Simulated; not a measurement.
# InLaAg2, r2SCAN: a self-consistent calculation at fixed positions

Program: an electronic-structure code (development build), plane waves with its own PAW datasets. The cell is a known structure type with other elements put in, at an estimated volume. It was generated, and needn't be a real material.

## Input

Lengths are in Å, energies in eV and positions fractional. Keys for the starting density, mixing and convergence are left out.

```yaml
crystal:
  lattice:
    - [0.0, 3.501028, 3.501028]
    - [3.501028, 0.0, 3.501028]
    - [3.501028, 3.501028, 0.0]
  atoms:
    - { symbol: In, position: [0.0, 0.0, 0.0] }
    - { symbol: La, position: [0.5, 0.5, 0.5] }
    - { symbol: Ag, position: [0.25, 0.25, 0.25] }
    - { symbol: Ag, position: [0.75, 0.75, 0.75] }
kpoints:
  mp_grid: { grid: [5, 5, 5], shift: [0.0, 0.0, 0.0] }
magnetization:
  spin_polarized: false
scf:
  occupations: { method: fermi_dirac }
  lower_state_search: "off"
hamiltonian:
  pseudopotentials: { kind: paw }
  xc: r2scan
basis:
  ecutwfc: 500
```

## Result

- Free energy: -27085.8461 eV per cell, -6771.4615 eV per atom (its zero depends on the PAW datasets)
- Energy extrapolated to zero smearing: -27085.8222 eV per cell
- Valence electrons: 62
- k-points at the start of the run: 10
- Spin: not polarised

Electrons near each atom are the smooth valence density's integral over a sphere (radii in Å: In 1.40, La 1.40, Ag 1.40). The spheres may overlap, only waves up to 11 Å⁻¹ are summed, and the values aren't ionic charges.

| Atom | Electrons |
|---|---|
| In 1 | 11.52 |
| La 2 | 8.30 |
| Ag 3 | 18.18 |
| Ag 4 | 18.18 |

Long-wave Fourier components of the smooth valence density, as its integral over the cell times exp(-iG·r), in electrons:

| h k l | d, Å | Re | Im |
|---|---|---|---|
| 0 0 1 | 4.043 | 3.41 | 0.00 |
| 0 1 0 | 4.043 | 3.41 | 0.00 |
| 1 0 0 | 4.043 | 3.41 | 0.00 |
| 1 1 1 | 4.043 | 3.41 | 0.00 |
| 0 1 1 | 3.501 | -14.3 | 0.00 |
| 1 0 1 | 3.501 | -14.3 | 0.00 |
| 1 1 0 | 3.501 | -14.3 | 0.00 |
| 0 1 -1 | 2.476 | 30.3 | 0.00 |
| 1 0 -1 | 2.476 | 30.3 | 0.00 |
| 1 1 2 | 2.476 | 30.3 | 0.00 |
| 1 2 1 | 2.476 | 30.3 | 0.00 |
| 1 -1 0 | 2.476 | 30.3 | 0.00 |
| 2 1 1 | 2.476 | 30.3 | 0.00 |
| 0 1 2 | 2.111 | 3.38 | 0.00 |

This state isn't known to be the ground state.
